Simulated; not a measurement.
# Ga3Mg3La2Gd, PBEsol: a self-consistent calculation at fixed positions

Program: an electronic-structure code (development build), plane waves with its own PAW datasets. The cell is a crystal's, with a point defect. It was generated, and needn't be a real material.

## Input

Lengths are in Å, energies in eV and positions fractional. Keys for the starting density, mixing and convergence are left out.

```yaml
crystal:
  lattice:
    - [7.690759, -0.061005, -0.040374]
    - [-3.898211, 6.646011, 0.054326]
    - [-0.024409, 0.023832, 4.546786]
  atoms:
    - { symbol: Ga, position: [0.327808, 0.633258, 0.478181] }
    - { symbol: Ga, position: [0.663423, 0.283954, 0.448794] }
    - { symbol: Ga, position: [0.96739, 0.993751, 0.998735] }
    - { symbol: Mg, position: [0.275777, 0.026751, 0.530164] }
    - { symbol: Mg, position: [0.780822, 0.73579, 0.537043] }
    - { symbol: Mg, position: [0.045258, 0.294227, 0.465115] }
    - { symbol: La, position: [0.562534, 0.007482, 0.919599] }
    - { symbol: Gd, position: [0.522155, 0.4756, 0.005351], spin: 7.0 }
    - { symbol: La, position: [0.036874, 0.588971, 0.9648] }
kpoints:
  mp_grid: { grid: [3, 3, 4], shift: [0.0, 0.5, 0.0] }
magnetization:
  spin_polarized: true
scf:
  occupations: { method: gaussian, width: 0.0101 }
  lower_state_search: "off"
hamiltonian:
  pseudopotentials: { kind: paw }
  xc: pbesol
basis:
  ecutwfc: 420
```

## Result

- Free energy: -38518.0683 eV per cell, -4279.7854 eV per atom (its zero depends on the PAW datasets)
- Energy extrapolated to zero smearing: -38518.0682 eV per cell
- Valence electrons: 109
- k-points at the start of the run: 19
- Spin: collinear
- Total spin moment of the cell: about 7.2 μB

Electrons near each atom are the smooth valence density's integral over a sphere (radii in Å: Ga 1.40, Mg 1.40, La 1.40, Gd 1.40). The spheres may overlap, only waves up to 11 Å⁻¹ are summed, and the values aren't ionic charges. The spin moments are the program's own, from other spheres that don't overlap.

| Atom | Electrons | Spin moment, μB |
|---|---|---|
| Ga 1 | 12.10 | 0.00 |
| Ga 2 | 12.15 | -0.01 |
| Ga 3 | 11.88 | -0.01 |
| Mg 4 | 8.97 | 0.00 |
| Mg 5 | 8.99 | 0.01 |
| Mg 6 | 9.01 | 0.00 |
| La 7 | 8.28 | 0.00 |
| Gd 8 | 15.67 | 6.98 |
| La 9 | 8.24 | -0.01 |

Long-wave Fourier components of the smooth valence density, as its integral over the cell times exp(-iG·r), in electrons:

| h k l | d, Å | Re | Im |
|---|---|---|---|
| 1 -1 0 | 6.694 | 6.41 | -1.91 |
| 0 1 0 | 6.615 | -7.17 | -1.74 |
| 1 0 0 | 6.603 | -6.24 | 3.04 |
| 0 0 1 | 4.546 | -8.50 | 1.16 |
| 1 -2 0 | 3.852 | 6.20 | -14.2 |
| 2 -1 0 | 3.845 | 15.2 | 16.1 |
| 1 1 0 | 3.800 | 18.6 | 1.64 |
| 1 -1 -1 | 3.786 | 13.2 | -3.16 |
| 0 1 1 | 3.765 | -3.52 | 9.65 |
| 1 0 -1 | 3.751 | 0.82 | 7.28 |
| 1 0 1 | 3.738 | 0.92 | 7.25 |
| 1 -1 1 | 3.736 | 17.4 | -2.08 |
| 0 1 -1 | 3.729 | 8.23 | -1.40 |
| 2 -2 0 | 3.347 | 10.4 | -3.78 |

This state isn't known to be the ground state.
